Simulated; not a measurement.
# Si2Pt2Th, r2SCAN with spin-orbit coupling: a self-consistent calculation at fixed positions

Program: an electronic-structure code (development build), plane waves with its own PAW datasets. The cell is a known structure type with other elements put in, at an estimated volume. It was generated, and needn't be a real material.

## Input

Lengths are in Å, energies in eV and positions fractional. Keys for the starting density, mixing and convergence are left out.

```yaml
crystal:
  lattice:
    - [0.0, 4.226991, 0.0]
    - [4.226991, 0.0, 0.0]
    - [2.113496, 2.113496, -5.091581]
  atoms:
    - { symbol: Si, position: [0.375, 0.375, 0.25] }
    - { symbol: Si, position: [0.625, 0.625, 0.75] }
    - { symbol: Pt, position: [0.75, 0.25, 0.5] }
    - { symbol: Pt, position: [0.25, 0.75, 0.5] }
    - { symbol: Th, position: [0.0, 0.0, 0.0] }
kpoints:
  mp_grid: { grid: [5, 5, 4], shift: [0.0, 0.0, 0.5] }
magnetization:
  noncollinear: true
  spin_orbit: true
scf:
  occupations: { method: gaussian, width: 0.0125 }
hamiltonian:
  pseudopotentials: { kind: paw_fr }
  xc: r2scan
basis:
  ecutwfc: 500
```

## Result

- Free energy: -39520.1768 eV per cell, -7904.0354 eV per atom (its zero depends on the PAW datasets)
- Energy extrapolated to zero smearing: -39520.1766 eV per cell
- Valence electrons: 56
- k-points at the start of the run: 30
- Spin: spinor wavefunctions, with every site's spin moment under 0.01 μB

Electrons near each atom are the smooth valence density's integral over a sphere (radii in Å: Si 1.40, Pt 1.40, Th 1.40). The spheres may overlap, only waves up to 11 Å⁻¹ are summed, and the values aren't ionic charges.

| Atom | Electrons |
|---|---|
| Si 1 | 3.76 |
| Si 2 | 3.76 |
| Pt 3 | 17.26 |
| Pt 4 | 17.26 |
| Th 5 | 8.45 |

Long-wave Fourier components of the smooth valence density, as its integral over the cell times exp(-iG·r), in electrons:

| h k l | d, Å | Re | Im |
|---|---|---|---|
| 0 0 1 | 5.092 | -22.1 | 0.00 |
| 0 1 0 | 3.904 | 3.16 | 0.00 |
| 0 1 1 | 3.904 | 3.16 | 0.00 |
| 1 0 0 | 3.904 | 3.16 | 0.00 |
| 1 0 1 | 3.904 | 3.16 | 0.00 |
| 1 1 1 | 2.989 | -15.9 | 0.00 |
| 1 -1 0 | 2.989 | -16.0 | 0.00 |
| 0 1 2 | 2.647 | 3.73 | 0.00 |
| 1 0 2 | 2.647 | 3.73 | 0.00 |
| 0 1 -1 | 2.647 | 3.74 | 0.00 |
| 1 0 -1 | 2.647 | 3.74 | 0.00 |
| 1 1 0 | 2.578 | 21.1 | 0.00 |
| 1 1 2 | 2.578 | 21.1 | 0.00 |
| 1 -1 1 | 2.578 | 21.1 | 0.00 |

This state isn't known to be the ground state.
